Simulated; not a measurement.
# Li4Ge2Hf, r2SCAN: a self-consistent calculation at fixed positions

Program: an electronic-structure code (development build), plane waves with its own PAW datasets. The cell is a known structure type with other elements put in, at an estimated volume. It was generated, and needn't be a real material.

## Input

Lengths are in Å, energies in eV and positions fractional. Keys for the starting density, mixing and convergence are left out.

```yaml
crystal:
  lattice:
    - [4.794915, 0.0, 0.0]
    - [-2.397457, 4.152519, 0.0]
    - [-2.397457, 1.384173, 6.155384]
  atoms:
    - { symbol: Li, position: [0.787, 0.213, 0.361] }
    - { symbol: Li, position: [0.213, 0.787, 0.639] }
    - { symbol: Li, position: [0.927, 0.073, 0.781] }
    - { symbol: Li, position: [0.073, 0.927, 0.219] }
    - { symbol: Ge, position: [0.635, 0.365, 0.905] }
    - { symbol: Ge, position: [0.365, 0.635, 0.095] }
    - { symbol: Hf, position: [0.5, 0.5, 0.5] }
kpoints:
  mp_grid: { grid: [5, 5, 3], shift: [0.0, 0.0, 0.0] }
magnetization:
  spin_polarized: false
scf:
  occupations: { method: cold, width: 0.2239 }
  lower_state_search: "off"
hamiltonian:
  pseudopotentials: { kind: paw }
  xc: r2scan
basis:
  ecutwfc: 500
```

## Result

- Free energy: -25158.1096 eV per cell, -3594.0157 eV per atom (its zero depends on the PAW datasets)
- Energy extrapolated to zero smearing: -25158.1045 eV per cell
- Valence electrons: 66
- k-points at the start of the run: 24
- Spin: not polarised

Electrons near each atom are the smooth valence density's integral over a sphere (radii in Å: Li 1.40, Ge 1.40, Hf 1.40). The spheres may overlap, only waves up to 11 Å⁻¹ are summed, and the values aren't ionic charges.

| Atom | Electrons |
|---|---|
| Li 1 | 2.79 |
| Li 2 | 2.79 |
| Li 3 | 2.63 |
| Li 4 | 2.63 |
| Ge 5 | 12.90 |
| Ge 6 | 12.90 |
| Hf 7 | 24.04 |

Long-wave Fourier components of the smooth valence density, as its integral over the cell times exp(-iG·r), in electrons:

| h k l | d, Å | Re | Im |
|---|---|---|---|
| 0 0 1 | 6.155 | -4.79 | 0.00 |
| 1 0 0 | 4.051 | -30.3 | 0.00 |
| 1 -1 -1 | 4.051 | -30.4 | 0.00 |
| 0 1 0 | 4.051 | -30.3 | 0.00 |
| 1 0 -1 | 3.787 | 15.8 | 0.00 |
| 1 -1 0 | 3.787 | 15.8 | 0.00 |
| 0 1 1 | 3.787 | 15.8 | 0.00 |
| 1 0 1 | 3.087 | -0.28 | 0.00 |
| 1 -1 -2 | 3.087 | -0.28 | 0.00 |
| 0 1 -1 | 3.087 | -0.28 | 0.00 |
| 0 0 2 | 3.078 | 20.4 | 0.00 |
| 1 0 -2 | 2.760 | -7.10 | 0.00 |
| 0 1 2 | 2.760 | -7.10 | 0.00 |
| 1 -1 1 | 2.760 | -7.10 | 0.00 |

This state isn't known to be the ground state.
